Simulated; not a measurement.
# CaMgC2O6, a composed functional: a self-consistent calculation at fixed positions

Program: an electronic-structure code (development build), plane waves with its own PAW datasets. The cell is strained, with displaced atoms. It was generated, and needn't be a real material.

## Input

Lengths are in Å, energies in eV and positions fractional. Keys for the starting density, mixing and convergence are left out.

```yaml
crystal:
  lattice:
    - [2.419201, 4.216039, -0.003385]
    - [-2.428581, 4.221454, 0.000276]
    - [-0.000962, -2.814498, 5.448987]
  atoms:
    - { symbol: Ca, position: [0.960591, 0.00129, 0.986763] }
    - { symbol: Mg, position: [0.455045, 0.509114, 0.482491] }
    - { symbol: C, position: [0.236517, 0.238821, 0.738737] }
    - { symbol: C, position: [0.770338, 0.739594, 0.277674] }
    - { symbol: O, position: [0.506207, 0.950112, 0.742717] }
    - { symbol: O, position: [0.284573, 0.492265, 0.719992] }
    - { symbol: O, position: [0.948782, 0.261947, 0.738392] }
    - { symbol: O, position: [0.505086, 0.057064, 0.249845] }
    - { symbol: O, position: [0.711803, 0.506252, 0.273582] }
    - { symbol: O, position: [0.037732, 0.733869, 0.29492] }
kpoints:
  mp_grid: { grid: [5, 5, 4], shift: [0.0, 0.0, 0.0] }
magnetization:
  spin_polarized: false
scf:
  occupations: { method: tetrahedron }
  lower_state_search: "off"
hamiltonian:
  pseudopotentials: { kind: paw }
  xc:
    exchange: { pbe: { weight: 1.0, kappa: 0.609, mu: 0.1938 } }
    correlation: lyp
basis:
  ecutwfc: 420
```

## Result

- Free energy: -7625.1380 eV per cell, -762.5138 eV per atom (its zero depends on the PAW datasets)
- Valence electrons: 64
- k-points at the start of the run: 51
- Spin: not polarised

Electrons near each atom are the smooth valence density's integral over a sphere (radii in Å: Ca 1.40, Mg 1.40, C 1.06, O 0.95). The spheres may overlap, only waves up to 11 Å⁻¹ are summed, and the values aren't ionic charges.

| Atom | Electrons |
|---|---|
| Ca 1 | 8.51 |
| Mg 2 | 9.77 |
| C 3 | 5.03 |
| C 4 | 5.56 |
| O 5 | 5.88 |
| O 6 | 5.80 |
| O 7 | 5.86 |
| O 8 | 5.78 |
| O 9 | 5.95 |
| O 10 | 6.06 |

Long-wave Fourier components of the smooth valence density, as the integral over the cell of the density times exp(-iG·r), in electrons:

| h k l | d, Å | Re | Im |
|---|---|---|---|
| 0 0 1 | 5.448 | -5.50 | -0.10 |
| 1 1 -1 | 4.086 | -4.61 | -1.35 |
| 0 1 0 | 4.075 | -2.39 | 0.09 |
| 1 0 0 | 4.066 | -3.20 | 0.20 |
| 1 1 0 | 3.748 | 3.34 | 3.79 |
| 0 1 -1 | 3.739 | 4.20 | -3.70 |
| 1 0 -1 | 3.738 | 1.24 | 2.45 |
| 1 1 -2 | 2.936 | 21.7 | 0.57 |
| 0 1 1 | 2.933 | 23.8 | 0.09 |
| 1 0 1 | 2.926 | 20.4 | 4.73 |
| 0 0 2 | 2.724 | -15.8 | 3.68 |
| 1 1 1 | 2.583 | 1.41 | -1.45 |
| 1 0 -2 | 2.582 | 3.23 | -2.80 |
| 0 1 -2 | 2.580 | 2.61 | 2.09 |

This state isn't known to be the ground state.
